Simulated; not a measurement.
# Bi3Cs2, r2SCAN: a self-consistent calculation at fixed positions

Program: an electronic-structure code (development build), plane waves with its own PAW datasets. The cell is a known structure type with other elements put in, then strained and with its atoms displaced. It was generated, and needn't be a real material.

## Input

Lengths are in Å, energies in eV and positions fractional. Keys for the starting density, mixing and convergence are left out.

```yaml
crystal:
  lattice:
    - [-2.547147, 4.20274, 5.36868]
    - [4.996865, 0.004694, -0.050909]
    - [2.554661, 4.103814, -5.288214]
  atoms:
    - { symbol: Bi, position: [0.000966, 0.948053, 0.993936] }
    - { symbol: Cs, position: [0.711752, 0.238744, 0.262015] }
    - { symbol: Cs, position: [0.237602, 0.770471, 0.764384] }
    - { symbol: Bi, position: [0.744269, 0.576043, 0.735877] }
    - { symbol: Bi, position: [0.287734, 0.452208, 0.289801] }
kpoints:
  mp_grid: { grid: [3, 4, 3], shift: [0.5, 0.0, 0.0] }
magnetization:
  spin_polarized: false
scf:
  occupations: { method: fermi_dirac, width: 0.0283 }
  lower_state_search: "off"
hamiltonian:
  pseudopotentials: { kind: paw }
  xc: r2scan
basis:
  ecutwfc: 500
```

## Result

- Free energy: -48604.6735 eV per cell, -9720.9347 eV per atom (its zero depends on the PAW datasets)
- Energy extrapolated to zero smearing: -48604.6679 eV per cell
- Valence electrons: 63
- k-points at the start of the run: 19
- Spin: not polarised

Electrons near each atom are the smooth valence density's integral over a sphere (radii in Å: Bi 1.40, Cs 1.40). The spheres may overlap, only waves up to 11 Å⁻¹ are summed, and the values aren't ionic charges.

| Atom | Electrons |
|---|---|
| Bi 1 | 12.85 |
| Cs 2 | 6.72 |
| Cs 3 | 6.75 |
| Bi 4 | 12.88 |
| Bi 5 | 12.79 |

Long-wave Fourier components of the smooth valence density, as its integral over the cell times exp(-iG·r), in electrons:

| h k l | d, Å | Re | Im |
|---|---|---|---|
| 1 0 0 | 6.601 | 8.29 | 0.09 |
| 0 0 1 | 6.477 | 8.58 | 0.82 |
| 1 0 -1 | 5.301 | 24.1 | -3.85 |
| 1 -1 -1 | 4.555 | -10.7 | -5.53 |
| 0 1 0 | 4.485 | -8.85 | 5.32 |
| 0 1 1 | 4.285 | -4.58 | 5.73 |
| 1 -1 0 | 4.277 | 11.0 | -5.43 |
| 1 0 1 | 4.153 | 0.41 | 4.69 |
| 2 -1 -1 | 3.374 | 23.3 | -0.52 |
| 1 -1 -2 | 3.344 | 11.7 | -1.44 |
| 1 1 0 | 3.321 | 11.1 | 4.43 |
| 2 0 0 | 3.300 | -14.4 | 1.04 |
| 0 1 -1 | 3.285 | 24.4 | 2.78 |
| 2 0 -1 | 3.275 | 7.84 | 0.28 |

This state isn't known to be the ground state.
